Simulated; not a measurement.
# CaTiO3, r2SCAN: a self-consistent calculation at fixed positions

Program: an electronic-structure code (development build), plane waves with its own PAW datasets. The cell matches entry 1011210 of the Crystallography Open Database, at 1.004 times its volume per atom.

## Input

Lengths are in Å, energies in eV and positions fractional. Keys for the starting density, mixing and convergence are left out.

```yaml
crystal:
  lattice:
    - [2.65428542, 2.68632508, 0.0]
    - [2.65428542, -2.68632508, 0.0]
    - [0.0, 0.0, -3.78168089]
  atoms:
    - { symbol: Ca, position: [0.5, 0.5, 0.0] }
    - { symbol: Ti, position: [0.0, 0.0, 0.5] }
    - { symbol: O, position: [0.0, 0.0, 0.0] }
    - { symbol: O, position: [0.5, 0.0, 0.5] }
    - { symbol: O, position: [0.0, 0.5, 0.5] }
kpoints:
  mp_grid: { grid: [5, 5, 5], shift: [0.5, 0.5, 0.5] }
magnetization:
  spin_polarized: false
scf:
  occupations: { method: cold, width: 0.0427 }
  lower_state_search: "off"
hamiltonian:
  pseudopotentials: { kind: paw }
  xc: r2scan
basis:
  ecutwfc: 500
```

## Result

- Free energy: -6040.7910 eV per cell, -1208.1582 eV per atom (its zero depends on the PAW datasets)
- Energy extrapolated to zero smearing: -6040.7910 eV per cell
- Valence electrons: 40
- k-points at the start of the run: 27
- Spin: not polarised

Electrons near each atom are the smooth valence density's integral over a sphere (radii in Å: Ca 1.40, Ti 1.40, O 0.95). The spheres may overlap, only waves up to 11 Å⁻¹ are summed, and the values aren't ionic charges.

| Atom | Electrons |
|---|---|
| Ca 1 | 8.38 |
| Ti 2 | 12.70 |
| O 3 | 5.84 |
| O 4 | 5.84 |
| O 5 | 5.84 |

Long-wave Fourier components of the smooth valence density, as the integral over the cell of the density times exp(-iG·r), in electrons:

| h k l | d, Å | Re | Im |
|---|---|---|---|
| 0 0 1 | 3.782 | -6.86 | 0.00 |
| 0 1 0 | 3.776 | 6.85 | 0.00 |
| 1 0 0 | 3.776 | 6.85 | 0.00 |
| 1 -1 0 | 2.686 | 7.37 | 0.00 |
| 0 1 1 | 2.672 | -7.34 | 0.00 |
| 0 1 -1 | 2.672 | -7.34 | 0.00 |
| 1 0 1 | 2.672 | -7.34 | 0.00 |
| 1 0 -1 | 2.672 | -7.34 | 0.00 |
| 1 1 0 | 2.654 | 7.29 | 0.00 |
| 1 -1 1 | 2.190 | 9.10 | 0.00 |
| 1 -1 -1 | 2.190 | 9.10 | 0.00 |
| 1 1 1 | 2.173 | 9.00 | 0.00 |
| 1 1 -1 | 2.173 | 9.00 | 0.00 |
| 0 0 2 | 1.891 | 16.2 | 0.00 |

This state isn't known to be the ground state.
